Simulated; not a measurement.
# F6In2, PBEsol: a self-consistent calculation at fixed positions

Program: an electronic-structure code (development build), plane waves with its own PAW datasets. The cell matches entry 1528562 of the Crystallography Open Database, at 0.979 times its volume per atom.

## Input

Lengths are in Å, energies in eV and positions fractional. Keys for the starting density, mixing and convergence are left out.

```yaml
crystal:
  lattice:
    - [1.419118, -4.43999, 0.0]
    - [0.0, 2.446783, -3.967448]
    - [6.236141, 4.43999, 0.0]
  atoms:
    - { symbol: F, position: [0.8333, 0.75, 0.75] }
    - { symbol: F, position: [0.25, 0.3333, 0.75] }
    - { symbol: F, position: [0.6667, 0.1667, 0.75] }
    - { symbol: F, position: [0.1667, 0.25, 0.25] }
    - { symbol: F, position: [0.75, 0.6667, 0.25] }
    - { symbol: F, position: [0.3333, 0.8333, 0.25] }
    - { symbol: In, position: [0.0, 0.0, 0.0] }
    - { symbol: In, position: [0.5, 0.5, 0.5] }
kpoints:
  mp_grid: { grid: [5, 5, 3], shift: [0.0, 0.0, 0.5] }
magnetization:
  spin_polarized: false
scf:
  occupations: { method: cold, width: 0.0407 }
  lower_state_search: "off"
hamiltonian:
  pseudopotentials: { kind: paw }
  xc: pbesol
basis:
  ecutwfc: 420
```

## Result

- Free energy: -15850.5060 eV per cell, -1981.3133 eV per atom (its zero depends on the PAW datasets)
- Energy extrapolated to zero smearing: -15850.5070 eV per cell
- Valence electrons: 68
- k-points at the start of the run: 24
- Spin: not polarised

Electrons near each atom are the smooth valence density's integral over a sphere (radii in Å: F 0.96, In 1.40). The spheres may overlap, only waves up to 11 Å⁻¹ are summed, and the values aren't ionic charges.

| Atom | Electrons |
|---|---|
| F 1 | 6.63 |
| F 2 | 6.63 |
| F 3 | 6.63 |
| F 4 | 6.63 |
| F 5 | 6.63 |
| F 6 | 6.63 |
| In 7 | 11.03 |
| In 8 | 11.03 |

Long-wave Fourier components of the smooth valence density, as its integral over the cell times exp(-iG·r), in electrons:

| h k l | d, Å | Re | Im |
|---|---|---|---|
| 0 1 1 | 3.779 | 26.3 | 0.00 |
| 1 0 -1 | 3.779 | 26.3 | 0.00 |
| 1 -1 0 | 3.779 | 26.3 | 0.00 |
| 0 0 2 | 3.583 | -19.4 | 0.00 |
| 0 1 -1 | 3.228 | 7.35 | 0.00 |
| 1 0 1 | 3.228 | 7.35 | 0.00 |
| 1 -1 -2 | 3.228 | 7.35 | 0.00 |
| 1 1 0 | 2.331 | 0.59 | 0.00 |
| 1 -2 -1 | 2.331 | 0.59 | 0.00 |
| 2 -1 -1 | 2.331 | 0.59 | 0.00 |
| 0 1 3 | 2.237 | 4.90 | 0.00 |
| 1 0 -3 | 2.237 | 4.90 | 0.00 |
| 1 -1 2 | 2.237 | 4.90 | 0.00 |
| 1 1 -1 | 2.216 | 16.3 | 0.00 |

This state isn't known to be the ground state.
